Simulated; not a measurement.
# O8TaRb3, PBE: a self-consistent calculation at fixed positions

Program: an electronic-structure code (development build), plane waves with its own PAW datasets. The cell matches entry 1539332 of the Crystallography Open Database, at 0.991 times its volume per atom.

## Input

Lengths are in Å, energies in eV and positions fractional. Keys for the starting density, mixing and convergence are left out.

```yaml
crystal:
  lattice:
    - [-3.519523, 3.519523, 4.023024]
    - [3.519523, -3.519523, 4.023024]
    - [3.519523, 3.519523, -4.023024]
  atoms:
    - { symbol: O, position: [0.339, 0.339, 0.272] }
    - { symbol: O, position: [0.661, 0.933, 0.0] }
    - { symbol: O, position: [0.067, 0.067, 0.728] }
    - { symbol: O, position: [0.933, 0.661, 0.0] }
    - { symbol: Ta, position: [0.0, 0.0, 0.0] }
    - { symbol: Rb, position: [0.5, 0.5, 0.0] }
    - { symbol: O, position: [0.272, 0.272, 0.428] }
    - { symbol: O, position: [0.728, 0.156, 0.0] }
    - { symbol: O, position: [0.844, 0.844, 0.572] }
    - { symbol: O, position: [0.156, 0.728, 0.0] }
    - { symbol: Rb, position: [0.75, 0.25, 0.5] }
    - { symbol: Rb, position: [0.25, 0.75, 0.5] }
kpoints:
  mp_grid: { grid: [4, 4, 4], shift: [0.5, 0.5, 0.5] }
magnetization:
  spin_polarized: false
scf:
  occupations: { method: fermi_dirac }
  lower_state_search: "off"
hamiltonian:
  pseudopotentials: { kind: paw }
  xc: pbe
basis:
  ecutwfc: 420
```

## Result

- Free energy: -24269.3870 eV per cell, -2022.4489 eV per atom (its zero depends on the PAW datasets)
- Energy extrapolated to zero smearing: -24269.3869 eV per cell
- Valence electrons: 88
- k-points at the start of the run: 11
- Spin: not polarised

Electrons near each atom are the smooth valence density's integral over a sphere (radii in Å: O 0.95, Ta 1.40, Rb 1.40). The spheres may overlap, only waves up to 11 Å⁻¹ are summed, and the values aren't ionic charges.

| Atom | Electrons |
|---|---|
| O 1 | 5.78 |
| O 2 | 5.78 |
| O 3 | 5.78 |
| O 4 | 5.78 |
| Ta 5 | 11.28 |
| Rb 6 | 7.49 |
| O 7 | 5.75 |
| O 8 | 5.75 |
| O 9 | 5.75 |
| O 10 | 5.75 |
| Rb 11 | 7.51 |
| Rb 12 | 7.51 |

Long-wave Fourier components of the smooth valence density, as its integral over the cell times exp(-iG·r), in electrons:

| h k l | d, Å | Re | Im |
|---|---|---|---|
| 0 1 0 | 5.298 | 11.9 | 0.00 |
| 0 1 -1 | 5.298 | 11.9 | 0.00 |
| 1 0 0 | 5.298 | 11.9 | 0.00 |
| 1 0 -1 | 5.298 | 11.9 | 0.00 |
| 0 0 1 | 4.977 | 13.5 | 0.00 |
| 1 -1 0 | 4.977 | 13.5 | 0.00 |
| 1 1 -1 | 4.023 | 0.94 | 0.00 |
| 1 -1 1 | 3.519 | 2.70 | 0.00 |
| 1 -1 -1 | 3.519 | 2.70 | 0.00 |
| 2 0 -1 | 3.129 | 14.0 | -16.9 |
| 0 2 -1 | 3.129 | 14.0 | -16.9 |
| 1 1 0 | 3.129 | 14.0 | 16.9 |
| 1 1 -2 | 3.129 | 14.0 | 16.9 |
| 2 -1 -1 | 2.932 | -1.42 | -14.8 |

This state isn't known to be the ground state.
